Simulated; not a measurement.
# Rh3LuSi, PBE: a self-consistent calculation at fixed positions

Program: an electronic-structure code (development build), plane waves with its own PAW datasets. The cell is disordered. It was generated, and needn't be a real material.

## Input

Lengths are in Å, energies in eV and positions fractional. Keys for the starting density, mixing and convergence are left out.

```yaml
crystal:
  lattice:
    - [4.562003, 0.080838, 0.024314]
    - [0.095439, 3.78791, -1.317206]
    - [0.463032, 0.202227, 4.870525]
  atoms:
    - { symbol: Rh, position: [0.623605, 0.942532, 0.9919] }
    - { symbol: Rh, position: [0.957688, 0.411499, 0.96704] }
    - { symbol: Rh, position: [0.876514, 0.729703, 0.492961] }
    - { symbol: Lu, position: [0.453572, 0.272752, 0.574672] }
    - { symbol: Si, position: [0.339463, 0.644261, 0.239008] }
kpoints:
  mp_grid: { grid: [4, 5, 4], shift: [0.0, 0.5, 0.5] }
magnetization:
  spin_polarized: false
scf:
  occupations: { method: cold, width: 0.0452 }
  lower_state_search: "off"
hamiltonian:
  pseudopotentials: { kind: paw }
  xc: pbe
basis:
  ecutwfc: 420
```

## Result

- Free energy: -34577.5029 eV per cell, -6915.5006 eV per atom (its zero depends on the PAW datasets)
- Energy extrapolated to zero smearing: -34577.5030 eV per cell
- Valence electrons: 80
- k-points at the start of the run: 40
- Spin: not polarised

Electrons near each atom are the smooth valence density's integral over a sphere (radii in Å: Rh 1.40, Lu 1.40, Si 1.40). The spheres may overlap, only waves up to 11 Å⁻¹ are summed, and the values aren't ionic charges.

| Atom | Electrons |
|---|---|
| Rh 1 | 16.54 |
| Rh 2 | 16.41 |
| Rh 3 | 16.45 |
| Lu 4 | 23.14 |
| Si 5 | 3.94 |

Long-wave Fourier components of the smooth valence density, as its integral over the cell times exp(-iG·r), in electrons:

| h k l | d, Å | Re | Im |
|---|---|---|---|
| 0 0 1 | 4.661 | -4.89 | 10.0 |
| 1 0 0 | 4.528 | -7.79 | 14.9 |
| 0 1 0 | 3.835 | -4.40 | -7.39 |
| 0 1 -1 | 3.504 | -6.07 | 4.45 |
| 1 0 1 | 3.455 | 10.5 | 1.98 |
| 1 0 -1 | 3.074 | 8.88 | 12.6 |
| 1 1 0 | 3.034 | -27.2 | 20.4 |
| 1 -1 0 | 2.829 | -1.24 | -10.2 |
| 1 -1 1 | 2.802 | -19.8 | 34.3 |
| 1 1 -1 | 2.741 | -0.05 | -20.2 |
| 0 1 1 | 2.612 | 12.9 | 1.32 |
| 1 1 1 | 2.383 | -10.0 | -23.5 |
| 0 0 2 | 2.330 | 32.2 | -6.76 |
| 0 1 -2 | 2.312 | 9.86 | -1.08 |

This state isn't known to be the ground state.
